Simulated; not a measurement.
# Te6Ga6, PBE: a self-consistent calculation at fixed positions

Program: an electronic-structure code (development build), plane waves with its own PAW datasets. The cell is disordered. It was generated, and needn't be a real material.

## Input

Lengths are in Å, energies in eV and positions fractional. Keys for the starting density, mixing and convergence are left out.

```yaml
crystal:
  lattice:
    - [6.980177, -1.780039, -0.991604]
    - [1.128461, 6.996915, 0.63526]
    - [-0.715166, -1.41393, 7.245177]
  atoms:
    - { symbol: Te, position: [0.768477, 0.516971, 0.284821] }
    - { symbol: Te, position: [0.490735, 0.550042, 0.905403] }
    - { symbol: Te, position: [0.169878, 0.940931, 0.343605] }
    - { symbol: Te, position: [0.068515, 0.95969, 0.85711] }
    - { symbol: Ga, position: [0.115144, 0.325206, 0.175421] }
    - { symbol: Ga, position: [0.764501, 0.906654, 0.112348] }
    - { symbol: Ga, position: [0.902363, 0.19224, 0.539787] }
    - { symbol: Ga, position: [0.917277, 0.528437, 0.870433] }
    - { symbol: Te, position: [0.1667, 0.57955, 0.566188] }
    - { symbol: Te, position: [0.487554, 0.297689, 0.508988] }
    - { symbol: Ga, position: [0.463481, 0.167453, 0.078696] }
    - { symbol: Ga, position: [0.638856, 0.849896, 0.655971] }
kpoints:
  mp_grid: { grid: [3, 3, 3], shift: [0.0, 0.5, 0.0] }
magnetization:
  spin_polarized: false
scf:
  occupations: { method: fermi_dirac }
  lower_state_search: "off"
hamiltonian:
  pseudopotentials: { kind: paw }
  xc: pbe
basis:
  ecutwfc: 420
```

## Result

- Free energy: -64576.2335 eV per cell, -5381.3528 eV per atom (its zero depends on the PAW datasets)
- Energy extrapolated to zero smearing: -64576.1204 eV per cell
- Valence electrons: 174
- k-points at the start of the run: 14
- Spin: not polarised

Electrons near each atom are the smooth valence density's integral over a sphere (radii in Å: Te 1.40, Ga 1.40). The spheres may overlap, only waves up to 11 Å⁻¹ are summed, and the values aren't ionic charges.

| Atom | Electrons |
|---|---|
| Te 1 | 13.99 |
| Te 2 | 14.00 |
| Te 3 | 13.98 |
| Te 4 | 14.01 |
| Ga 5 | 11.63 |
| Ga 6 | 11.62 |
| Ga 7 | 11.62 |
| Ga 8 | 11.60 |
| Te 9 | 13.97 |
| Te 10 | 13.94 |
| Ga 11 | 11.62 |
| Ga 12 | 11.54 |

Long-wave Fourier components of the smooth valence density, as the integral over the cell of the density times exp(-iG·r), in electrons:

| h k l | d, Å | Re | Im |
|---|---|---|---|
| 0 0 1 | 7.228 | -2.64 | -2.66 |
| 1 0 0 | 7.098 | 11.1 | 4.55 |
| 0 1 0 | 7.013 | -7.39 | -5.88 |
| 1 0 -1 | 5.638 | -2.71 | 9.24 |
| 0 1 -1 | 5.416 | 20.0 | 12.6 |
| 1 -1 0 | 5.331 | 15.7 | -11.7 |
| 0 1 1 | 4.722 | -14.3 | 2.10 |
| 1 1 0 | 4.705 | -0.96 | 2.12 |
| 1 0 1 | 4.637 | -4.38 | 3.89 |
| 1 1 -1 | 4.411 | -4.84 | -16.4 |
| 1 -1 -1 | 4.377 | 35.0 | -3.64 |
| 1 -1 1 | 4.208 | 1.85 | -6.00 |
| 0 0 2 | 3.614 | 11.2 | -4.00 |
| 1 1 1 | 3.599 | -21.1 | 8.29 |

This state isn't known to be the ground state.
